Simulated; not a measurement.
# ErPt5, r2SCAN: a self-consistent calculation at fixed positions

Program: an electronic-structure code (development build), plane waves with its own PAW datasets. The cell is a known structure type with other elements put in, then strained and with its atoms displaced. It was generated, and needn't be a real material.

## Input

Lengths are in Å, energies in eV and positions fractional. Keys for the starting density, mixing and convergence are left out.

```yaml
crystal:
  lattice:
    - [2.623228, 4.534081, -0.008086]
    - [-2.610993, 4.527018, -0.004757]
    - [-0.002641, -0.005882, 4.149617]
  atoms:
    - { symbol: Er, position: [0.990698, 0.949278, 0.920378] }
    - { symbol: Pt, position: [0.546174, 0.526714, 0.441961] }
    - { symbol: Pt, position: [0.515387, 0.06165, 0.558417] }
    - { symbol: Pt, position: [0.022123, 0.436224, 0.508681] }
    - { symbol: Pt, position: [0.308953, 0.316824, 0.973919] }
    - { symbol: Pt, position: [0.738663, 0.626889, 0.036706] }
kpoints:
  mp_grid: { grid: [4, 4, 4], shift: [0.0, 0.0, 0.0] }
magnetization:
  spin_polarized: false
scf:
  occupations: { method: fermi_dirac, width: 0.0187 }
  lower_state_search: standard
hamiltonian:
  pseudopotentials: { kind: paw }
  xc: r2scan
basis:
  ecutwfc: 500
```

## Result

- Free energy: -74776.2902 eV per cell, -12462.7150 eV per atom (its zero depends on the PAW datasets)
- Energy extrapolated to zero smearing: -74776.2704 eV per cell
- Valence electrons: 112
- k-points at the start of the run: 36
- Spin: not polarised

Electrons near each atom are the smooth valence density's integral over a sphere (radii in Å: Er 1.40, Pt 1.40). The spheres may overlap, only waves up to 11 Å⁻¹ are summed, and the values aren't ionic charges.

| Atom | Electrons |
|---|---|
| Er 1 | 20.10 |
| Pt 2 | 17.74 |
| Pt 3 | 17.89 |
| Pt 4 | 18.00 |
| Pt 5 | 17.95 |
| Pt 6 | 17.87 |

Long-wave Fourier components of the smooth valence density, as its integral over the cell times exp(-iG·r), in electrons:

| h k l | d, Å | Re | Im |
|---|---|---|---|
| 1 0 0 | 4.538 | -2.14 | 5.49 |
| 1 1 0 | 4.530 | -16.5 | 2.72 |
| 0 1 0 | 4.527 | -12.8 | -5.77 |
| 0 0 1 | 4.150 | 2.80 | 8.19 |
| 1 0 -1 | 3.066 | 12.8 | -8.13 |
| 1 1 -1 | 3.064 | 16.9 | 7.79 |
| 0 1 -1 | 3.059 | 7.38 | -6.48 |
| 0 1 1 | 3.058 | 14.7 | 23.1 |
| 1 0 1 | 3.058 | 22.0 | 5.92 |
| 1 1 1 | 3.056 | -1.63 | 6.48 |
| 2 1 0 | 2.619 | 19.5 | 3.74 |
| 1 -1 0 | 2.617 | 21.4 | -8.02 |
| 1 2 0 | 2.613 | 21.8 | 30.7 |
| 2 0 0 | 2.269 | 19.8 | -2.39 |

This state isn't known to be the ground state.
